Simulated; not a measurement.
# Y8C8I8Fe, a composed functional: a self-consistent calculation at fixed positions

Program: an electronic-structure code (development build), plane waves with its own PAW datasets. The cell is a crystal's, with a point defect. It was generated, and needn't be a real material.

## Input

Lengths are in Å, energies in eV and positions fractional. Keys for the starting density, mixing and convergence are left out.

```yaml
crystal:
  lattice:
    - [3.403637, 5.665577, -0.050852]
    - [6.853258, -3.805495, 0.120457]
    - [-2.993, -1.733644, -10.267593]
  atoms:
    - { symbol: "Y", position: [0.007117, 0.073448, 0.869131] }
    - { symbol: "Y", position: [0.008702, 0.580551, 0.864347] }
    - { symbol: "Y", position: [0.499884, 0.323659, 0.861227] }
    - { symbol: "Y", position: [0.505098, 0.824899, 0.8616] }
    - { symbol: "Y", position: [0.494171, 0.17207, 0.138551] }
    - { symbol: "Y", position: [0.486715, 0.664335, 0.13737] }
    - { symbol: "Y", position: [0.996497, 0.418134, 0.129411] }
    - { symbol: "Y", position: [0.989532, 0.929627, 0.134768] }
    - { symbol: C, position: [0.186205, 0.297936, 0.962557] }
    - { symbol: C, position: [0.194228, 0.795951, 0.97459] }
    - { symbol: C, position: [0.691779, 0.0605, 0.9692] }
    - { symbol: C, position: [0.700872, 0.55741, 0.965548] }
    - { symbol: C, position: [0.297899, 0.439421, 0.027705] }
    - { symbol: C, position: [0.298854, 0.93858, 0.033629] }
    - { symbol: C, position: [0.803159, 0.186507, 0.029682] }
    - { symbol: C, position: [0.792173, 0.693741, 0.030925] }
    - { symbol: I, position: [0.755466, 0.459702, 0.329106] }
    - { symbol: I, position: [0.759738, 0.96354, 0.335784] }
    - { symbol: I, position: [0.251181, 0.204491, 0.334065] }
    - { symbol: I, position: [0.251626, 0.720865, 0.334453] }
    - { symbol: I, position: [0.751249, 0.289228, 0.664543] }
    - { symbol: I, position: [0.740503, 0.792962, 0.668168] }
    - { symbol: I, position: [0.251899, 0.039197, 0.671287] }
    - { symbol: I, position: [0.261283, 0.537359, 0.662096] }
    - { symbol: Fe, position: [0.542979, 0.988848, 0.531413] }
kpoints:
  mp_grid: { grid: [3, 3, 2], shift: [0.0, 0.5, 0.0] }
magnetization:
  spin_polarized: false
scf:
  occupations: { method: cold, width: 0.1033 }
  lower_state_search: "off"
hamiltonian:
  pseudopotentials: { kind: paw }
  xc: { exchange: r2scan, correlation: pbesol }
total_charge: -2
basis:
  ecutwfc: 500
```

## Result

- Free energy: -97740.4381 eV per cell, -3909.6175 eV per atom (its zero depends on the PAW datasets)
- Energy extrapolated to zero smearing: -97740.4254 eV per cell
- Valence electrons: 274
- k-points at the start of the run: 10
- Spin: not polarised

Electrons near each atom are the smooth valence density's integral over a sphere (radii in Å: Y 1.40, C 1.06, I 1.40, Fe 1.40). The spheres may overlap, only waves up to 11 Å⁻¹ are summed, and the values aren't ionic charges.

| Atom | Electrons |
|---|---|
| Y 1 | 9.23 |
| Y 2 | 9.20 |
| Y 3 | 9.10 |
| Y 4 | 9.13 |
| Y 5 | 9.10 |
| Y 6 | 9.14 |
| Y 7 | 9.14 |
| Y 8 | 9.14 |
| C 9 | 4.40 |
| C 10 | 4.45 |
| C 11 | 4.58 |
| C 12 | 4.51 |
| C 13 | 4.38 |
| C 14 | 4.40 |
| C 15 | 4.60 |
| C 16 | 4.50 |
| I 17 | 15.30 |
| I 18 | 15.29 |
| I 19 | 15.29 |
| I 20 | 15.28 |
| I 21 | 15.30 |
| I 22 | 15.38 |
| I 23 | 15.32 |
| I 24 | 15.28 |
| Fe 25 | 15.54 |

Long-wave Fourier components of the smooth valence density, as its integral over the cell times exp(-iG·r), in electrons:

| h k l | d, Å | Re | Im |
|---|---|---|---|
| 0 0 1 | 10.263 | 4.06 | 3.29 |
| 0 1 0 | 7.713 | 17.2 | 0.31 |
| 0 1 -1 | 6.764 | -14.3 | -3.49 |
| 1 0 0 | 6.359 | -14.8 | 3.03 |
| 1 0 -1 | 6.210 | 15.9 | 1.27 |
| 0 1 1 | 5.703 | -15.2 | 0.77 |
| 0 0 2 | 5.132 | -25.6 | -5.25 |
| 1 1 -1 | 5.069 | 14.0 | 1.92 |
| 1 -1 0 | 4.944 | -12.3 | 5.77 |
| 1 1 0 | 4.870 | -11.6 | 1.26 |
| 1 0 1 | 4.850 | 14.1 | -9.01 |
| 0 1 -2 | 4.668 | 11.8 | 4.01 |
| 1 0 -2 | 4.656 | -11.5 | -4.53 |
| 1 -1 -1 | 4.635 | 15.8 | -2.94 |

This state isn't known to be the ground state.
